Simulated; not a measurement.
# TlLa, a composed functional: a self-consistent calculation at fixed positions

Program: an electronic-structure code (development build), plane waves with its own PAW datasets. The cell is a known structure type with other elements put in, at an estimated volume. It was generated, and needn't be a real material.

## Input

Lengths are in Å, energies in eV and positions fractional. Keys for the starting density, mixing and convergence are left out.

```yaml
crystal:
  lattice:
    - [3.803436, 0.0, 0.0]
    - [0.0, 3.803436, 0.0]
    - [0.0, 0.0, 3.803436]
  atoms:
    - { symbol: Tl, position: [0.5, 0.5, 0.5] }
    - { symbol: La, position: [0.0, 0.0, 0.0] }
kpoints:
  mp_grid: { grid: [5, 5, 5], shift: [0.5, 0.5, 0.5] }
magnetization:
  spin_polarized: false
scf:
  occupations: { method: methfessel_paxton, width: 0.1311 }
  lower_state_search: "off"
hamiltonian:
  pseudopotentials: { kind: paw }
  xc: { exchange: r2scan, correlation: pbe }
basis:
  ecutwfc: 500
```

## Result

- Free energy: -17721.6047 eV per cell, -8860.8024 eV per atom (its zero depends on the PAW datasets)
- Energy extrapolated to zero smearing: -17721.6050 eV per cell
- Valence electrons: 24
- k-points at the start of the run: 10
- Spin: not polarised

Electrons near each atom are the smooth valence density's integral over a sphere (radii in Å: Tl 1.40, La 1.40). The spheres may overlap, only waves up to 11 Å⁻¹ are summed, and the values aren't ionic charges.

| Atom | Electrons |
|---|---|
| Tl 1 | 11.47 |
| La 2 | 8.28 |

Long-wave Fourier components of the smooth valence density, as its integral over the cell times exp(-iG·r), in electrons:

| h k l | d, Å | Re | Im |
|---|---|---|---|
| 0 0 1 | 3.803 | -3.06 | 0.00 |
| 0 1 0 | 3.803 | -3.06 | 0.00 |
| 1 0 0 | 3.803 | -3.06 | 0.00 |
| 0 1 1 | 2.689 | 9.24 | 0.00 |
| 0 1 -1 | 2.689 | 9.24 | 0.00 |
| 1 0 1 | 2.689 | 9.24 | 0.00 |
| 1 0 -1 | 2.689 | 9.24 | 0.00 |
| 1 1 0 | 2.689 | 9.24 | 0.00 |
| 1 -1 0 | 2.689 | 9.24 | 0.00 |
| 1 1 1 | 2.196 | -2.44 | 0.00 |
| 1 1 -1 | 2.196 | -2.44 | 0.00 |
| 1 -1 1 | 2.196 | -2.44 | 0.00 |
| 1 -1 -1 | 2.196 | -2.44 | 0.00 |
| 0 0 2 | 1.902 | 4.61 | 0.00 |

This state isn't known to be the ground state.
